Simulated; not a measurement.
# CaPdBi, a composed functional: a self-consistent calculation at fixed positions

Program: an electronic-structure code (development build), plane waves with its own PAW datasets. The cell is a known structure type with other elements put in, at an estimated volume. It was generated, and needn't be a real material.

## Input

Lengths are in Å, energies in eV and positions fractional. Keys for the starting density, mixing and convergence are left out.

```yaml
crystal:
  lattice:
    - [0.0, 3.4128, 3.4128]
    - [3.4128, 0.0, 3.4128]
    - [3.4128, 3.4128, 0.0]
  atoms:
    - { symbol: Ca, position: [0.0, 0.0, 0.0], spin: 0.0 }
    - { symbol: Pd, position: [0.25, 0.25, 0.25], spin: 1.0 }
    - { symbol: Bi, position: [0.5, 0.5, 0.5], spin: 0.0 }
kpoints:
  mp_grid: { grid: [3, 3, 3], shift: [0, 0, 0] }
magnetization:
  spin_polarized: true
scf:
  occupations: { method: fermi_dirac }
hamiltonian:
  pseudopotentials: { kind: paw }
  xc: { preset: r2scan0, exx: 0.195 }
basis:
  ecutwfc: 500
```

## Result

The hybrid ran on the mesh above. Its free energy and density were then corrected to a 5×5×5 mesh, by adding the change that an r2SCAN run showed between the two meshes.

- Free energy: -21217.9974 eV per cell, -7072.6658 eV per atom (its zero depends on the PAW datasets)
- Valence electrons: 43
- Spin: collinear
- Total spin moment of the cell: about 0.4 μB

Electrons near each atom are the smooth valence density's integral over a sphere (radii in Å: Ca 1.40, Pd 1.40, Bi 1.40). The spheres may overlap, only waves up to 11 Å⁻¹ are summed, and the values aren't ionic charges. The spin moments are the program's own, from other spheres that don't overlap.

| Atom | Electrons | Spin moment, μB |
|---|---|---|
| Ca 1 | 8.42 | 0.03 |
| Pd 2 | 17.34 | 0.10 |
| Bi 3 | 12.89 | 0.11 |

Long-wave Fourier components of the smooth valence density, as the integral over the cell of the density times exp(-iG·r), in electrons:

| h k l | d, Å | Re | Im |
|---|---|---|---|
| 0 0 1 | 3.941 | -3.36 | -14.0 |
| 0 1 0 | 3.941 | -3.34 | -14.0 |
| 1 0 0 | 3.941 | -3.34 | -14.0 |
| 1 1 1 | 3.941 | -3.34 | 14.0 |
| 0 1 1 | 3.413 | 2.26 | -0.01 |
| 1 0 1 | 3.413 | 2.26 | -0.01 |
| 1 1 0 | 3.413 | 2.26 | 0.01 |
| 1 2 1 | 2.413 | 20.0 | 0.00 |
| 2 1 1 | 2.413 | 20.0 | 0.00 |
| 0 1 -1 | 2.413 | 20.0 | -0.01 |
| 1 0 -1 | 2.413 | 20.0 | -0.01 |
| 1 1 2 | 2.413 | 20.0 | 0.01 |
| 1 -1 0 | 2.413 | 20.0 | 0.00 |
| 0 1 2 | 2.058 | -0.84 | 7.70 |

This state isn't known to be the ground state. The atoms' spin moments are those before the correction to the finer mesh.
